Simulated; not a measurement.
# Ag3SISe, a composed functional: a self-consistent calculation at fixed positions

Program: an electronic-structure code (development build), plane waves with its own PAW datasets. The cell is a crystal's, with a point defect. It was generated, and needn't be a real material.

## Input

Lengths are in Å, energies in eV and positions fractional. Keys for the starting density, mixing and convergence are left out.

```yaml
crystal:
  lattice:
    - [5.191781, -0.114053, 0.108582]
    - [-0.114053, 5.170086, 0.054331]
    - [0.108582, 0.054331, 5.214706]
  atoms:
    - { symbol: Ag, position: [0.542354, 0.904783, 0.013705] }
    - { symbol: Ag, position: [0.023289, 0.556283, 0.852571] }
    - { symbol: Ag, position: [0.854306, 0.018495, 0.512994] }
    - { symbol: S, position: [0.026166, 0.046298, 0.032042] }
    - { symbol: I, position: [0.485598, 0.478674, 0.531595] }
    - { symbol: Se, position: [0.399378, 0.93867, 0.442522] }
kpoints:
  mp_grid: { grid: [4, 4, 4], shift: [0.0, 0.5, 0.0] }
magnetization:
  spin_polarized: false
scf:
  occupations: { method: fermi_dirac, width: 0.028 }
  lower_state_search: "off"
hamiltonian:
  pseudopotentials: { kind: paw }
  xc: { exchange: r2scan, correlation: pbesol }
basis:
  ecutwfc: 500
```

## Result

- Free energy: -36765.7810 eV per cell, -6127.6302 eV per atom (its zero depends on the PAW datasets)
- Energy extrapolated to zero smearing: -36765.7802 eV per cell
- Valence electrons: 96
- k-points at the start of the run: 32
- Spin: not polarised

Electrons near each atom are the smooth valence density's integral over a sphere (radii in Å: Ag 1.40, S 1.32, I 1.40, Se 1.40). The spheres may overlap, only waves up to 11 Å⁻¹ are summed, and the values aren't ionic charges.

| Atom | Electrons |
|---|---|
| Ag 1 | 18.13 |
| Ag 2 | 17.88 |
| Ag 3 | 18.08 |
| S 4 | 5.29 |
| I 5 | 15.14 |
| Se 6 | 15.37 |

Long-wave Fourier components of the smooth valence density, as its integral over the cell times exp(-iG·r), in electrons:

| h k l | d, Å | Re | Im |
|---|---|---|---|
| 0 0 1 | 5.210 | -12.1 | 9.93 |
| 1 0 0 | 5.184 | -10.0 | 4.70 |
| 0 1 0 | 5.165 | 17.9 | 14.9 |
| 1 0 1 | 3.756 | 8.92 | 12.2 |
| 1 -1 0 | 3.744 | -12.6 | 17.3 |
| 0 1 1 | 3.710 | -7.70 | -8.70 |
| 0 1 -1 | 3.628 | -4.95 | 26.3 |
| 1 0 -1 | 3.599 | 11.2 | -15.2 |
| 1 1 0 | 3.580 | -7.91 | 3.13 |
| 1 -1 1 | 3.061 | -18.5 | -3.05 |
| 1 -1 -1 | 3.020 | -20.9 | 3.91 |
| 1 1 1 | 3.014 | -39.4 | -7.88 |
| 1 1 -1 | 2.891 | -19.0 | -0.46 |
| 0 0 2 | 2.605 | 36.3 | 9.38 |

This state isn't known to be the ground state.
